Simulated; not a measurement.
# SbO3F2, r2SCAN: a self-consistent calculation at fixed positions

Program: an electronic-structure code (development build), plane waves with its own PAW datasets. The system is an isolated atom, molecule or cluster in a periodic box.

## Input

Lengths are in Å, energies in eV and positions fractional. Keys for the starting density, mixing and convergence are left out.

```yaml
crystal:
  lattice:
    - [11.699106, 0.0, 0.0]
    - [0.0, 11.699106, 0.0]
    - [0.0, 0.0, 11.699106]
  atoms:
    - { symbol: Sb, position: [0.5, 0.5, 0.5] }
    - { symbol: O, position: [0.666422822, 0.5, 0.5] }
    - { symbol: O, position: [0.416788589, 0.644126392, 0.5] }
    - { symbol: O, position: [0.416788589, 0.355873608, 0.5] }
    - { symbol: F, position: [0.5, 0.5, 0.66928738] }
    - { symbol: F, position: [0.5, 0.5, 0.33071262] }
kpoints:
  mp_grid: { grid: [1, 1, 1], shift: [0.0, 0.0, 0.0] }
magnetization:
  spin_polarized: false
scf:
  occupations: { method: fermi_dirac, width: 0.0749 }
  lower_state_search: "off"
hamiltonian:
  pseudopotentials: { kind: paw }
  xc: r2scan
basis:
  ecutwfc: 500
```

## Result

- Free energy: -9811.1226 eV per cell, -1635.1871 eV per atom (its zero depends on the PAW datasets)
- Energy extrapolated to zero smearing: -9810.9408 eV per cell
- Valence electrons: 47
- k-points at the start of the run: 1
- Spin: not polarised

Electrons near each atom are the smooth valence density's integral over a sphere (radii in Å: Sb 1.40, O 0.95, F 0.96). The spheres may overlap, only waves up to 11 Å⁻¹ are summed, and the values aren't ionic charges.

| Atom | Electrons |
|---|---|
| Sb 1 | 13.70 |
| O 2 | 5.38 |
| O 3 | 5.38 |
| O 4 | 5.38 |
| F 5 | 6.65 |
| F 6 | 6.65 |

Long-wave Fourier components of the smooth valence density, as its integral over the cell times exp(-iG·r), in electrons:

| h k l | d, Å | Re | Im |
|---|---|---|---|
| 0 0 1 | 11.699 | -38.4 | 0.00 |
| 0 1 0 | 11.699 | -41.1 | 0.00 |
| 1 0 0 | 11.699 | -41.1 | -0.81 |
| 0 1 1 | 8.273 | 32.8 | 0.00 |
| 0 1 -1 | 8.273 | 32.8 | 0.00 |
| 1 0 1 | 8.273 | 32.8 | 0.79 |
| 1 0 -1 | 8.273 | 32.8 | 0.79 |
| 1 1 0 | 8.273 | 36.1 | -1.47 |
| 1 -1 0 | 8.273 | 36.1 | -1.47 |
| 1 1 1 | 6.755 | -28.1 | 1.43 |
| 1 1 -1 | 6.755 | -28.1 | 1.43 |
| 1 -1 1 | 6.755 | -28.1 | 1.43 |
| 1 -1 -1 | 6.755 | -28.1 | 1.43 |
| 0 0 2 | 5.850 | 21.8 | 0.00 |

This state isn't known to be the ground state.
